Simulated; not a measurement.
# CH4, PBE: a self-consistent calculation at fixed positions

Program: an electronic-structure code (development build), plane waves with its own PAW datasets. The system is an isolated atom, molecule or cluster in a periodic box.

## Input

Lengths are in Å, energies in eV and positions fractional. Keys for the starting density, mixing and convergence are left out.

```yaml
crystal:
  lattice:
    - [11.329458, 0.0, 0.0]
    - [0.0, 11.072939, 0.0]
    - [0.0, 0.0, 11.218661]
  atoms:
    - { symbol: C, position: [0.498005501, 0.514563401, 0.474945526] }
    - { symbol: H, position: [0.494451336, 0.492498658, 0.571038481] }
    - { symbol: H, position: [0.42476647, 0.562137847, 0.448406094] }
    - { symbol: H, position: [0.57523353, 0.565393289, 0.465375816] }
    - { symbol: H, position: [0.517315559, 0.434606711, 0.428961519] }
kpoints:
  mp_grid: { grid: [1, 1, 1], shift: [0.0, 0.0, 0.0] }
magnetization:
  spin_polarized: false
scf:
  occupations: { method: gaussian, width: 0.0323 }
  lower_state_search: "off"
hamiltonian:
  pseudopotentials: { kind: paw }
  xc: pbe
basis:
  ecutwfc: 420
```

## Result

- Free energy: -315.4783 eV per cell, -63.0957 eV per atom (its zero depends on the PAW datasets)
- Energy extrapolated to zero smearing: -315.4783 eV per cell
- Valence electrons: 8
- k-points at the start of the run: 1
- Spin: not polarised

Electrons near each atom are the smooth valence density's integral over a sphere (radii in Å: C 1.06, H 0.66). The spheres may overlap, only waves up to 11 Å⁻¹ are summed, and the values aren't ionic charges.

| Atom | Electrons |
|---|---|
| C 1 | 4.75 |
| H 2 | 0.85 |
| H 3 | 0.95 |
| H 4 | 0.93 |
| H 5 | 0.93 |

Long-wave Fourier components of the smooth valence density, as its integral over the cell times exp(-iG·r), in electrons:

| h k l | d, Å | Re | Im |
|---|---|---|---|
| 1 0 0 | 11.329 | -7.52 | 0.01 |
| 0 0 1 | 11.219 | -7.42 | -1.12 |
| 0 1 0 | 11.073 | -7.48 | 0.67 |
| 1 0 1 | 7.972 | 6.99 | 1.01 |
| 1 0 -1 | 7.972 | 6.98 | -1.05 |
| 1 1 0 | 7.919 | 7.06 | -0.59 |
| 1 -1 0 | 7.919 | 7.02 | 0.58 |
| 0 1 1 | 7.881 | 7.04 | 0.36 |
| 0 1 -1 | 7.881 | 6.84 | -1.67 |
| 1 1 1 | 6.470 | -6.65 | -0.38 |
| 1 1 -1 | 6.470 | -6.47 | 1.54 |
| 1 -1 1 | 6.470 | -6.45 | -1.47 |
| 1 -1 -1 | 6.470 | -6.60 | 0.35 |
| 2 0 0 | 5.665 | 6.27 | -0.03 |

This state isn't known to be the ground state.
